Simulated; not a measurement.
# PbRb2Cl6, PBE: a self-consistent calculation at fixed positions

Program: an electronic-structure code (development build), plane waves with its own PAW datasets. The cell is strained, with displaced atoms. It was generated, and needn't be a real material.

## Input

Lengths are in Å, energies in eV and positions fractional. Keys for the starting density, mixing and convergence are left out.

```yaml
crystal:
  lattice:
    - [-0.100667, 5.305657, 5.250846]
    - [5.255753, -0.1118, 5.261979]
    - [5.118391, 5.179427, 0.025563]
  atoms:
    - { symbol: Pb, position: [0.939564, 0.04445, 0.043351] }
    - { symbol: Rb, position: [0.220955, 0.2653, 0.263489] }
    - { symbol: Rb, position: [0.736203, 0.784048, 0.765083] }
    - { symbol: Cl, position: [0.747449, 0.254674, 0.226324] }
    - { symbol: Cl, position: [0.267196, 0.745719, 0.243315] }
    - { symbol: Cl, position: [0.202615, 0.796236, 0.764523] }
    - { symbol: Cl, position: [0.73449, 0.251517, 0.766835] }
    - { symbol: Cl, position: [0.255444, 0.218202, 0.769223] }
    - { symbol: Cl, position: [0.750534, 0.743765, 0.243989] }
kpoints:
  mp_grid: { grid: [3, 3, 3], shift: [0.5, 0.0, 0.5] }
magnetization:
  spin_polarized: false
scf:
  occupations: { method: cold, width: 0.0542 }
  lower_state_search: "off"
hamiltonian:
  pseudopotentials: { kind: paw }
  xc: pbe
basis:
  ecutwfc: 420
```

## Result

- Free energy: -24927.6755 eV per cell, -2769.7417 eV per atom (its zero depends on the PAW datasets)
- Energy extrapolated to zero smearing: -24927.6755 eV per cell
- Valence electrons: 74
- k-points at the start of the run: 14
- Spin: not polarised

Electrons near each atom are the smooth valence density's integral over a sphere (radii in Å: Pb 1.40, Rb 1.40, Cl 1.28). The spheres may overlap, only waves up to 11 Å⁻¹ are summed, and the values aren't ionic charges.

| Atom | Electrons |
|---|---|
| Pb 1 | 12.20 |
| Rb 2 | 7.42 |
| Rb 3 | 7.43 |
| Cl 4 | 6.47 |
| Cl 5 | 6.13 |
| Cl 6 | 6.13 |
| Cl 7 | 6.19 |
| Cl 8 | 6.17 |
| Cl 9 | 6.16 |

Long-wave Fourier components of the smooth valence density, as the integral over the cell of the density times exp(-iG·r), in electrons:

| h k l | d, Å | Re | Im |
|---|---|---|---|
| 0 1 0 | 6.172 | 14.2 | -3.18 |
| 1 0 0 | 6.154 | 11.6 | 4.32 |
| 1 1 1 | 6.001 | 10.7 | -1.59 |
| 0 0 1 | 5.962 | 14.3 | -2.88 |
| 1 0 1 | 5.294 | 8.52 | 2.41 |
| 1 1 0 | 5.244 | 8.91 | 0.23 |
| 0 1 1 | 5.233 | 8.29 | -0.40 |
| 1 -1 0 | 3.809 | 8.82 | 4.74 |
| 2 1 1 | 3.731 | 9.73 | 3.69 |
| 0 1 -1 | 3.720 | 10.3 | -4.23 |
| 1 2 1 | 3.717 | 9.39 | -7.21 |
| 1 0 -1 | 3.691 | 8.44 | 6.63 |
| 1 1 2 | 3.641 | 9.26 | -5.60 |
| 2 0 1 | 3.227 | 7.48 | 4.02 |

This state isn't known to be the ground state.
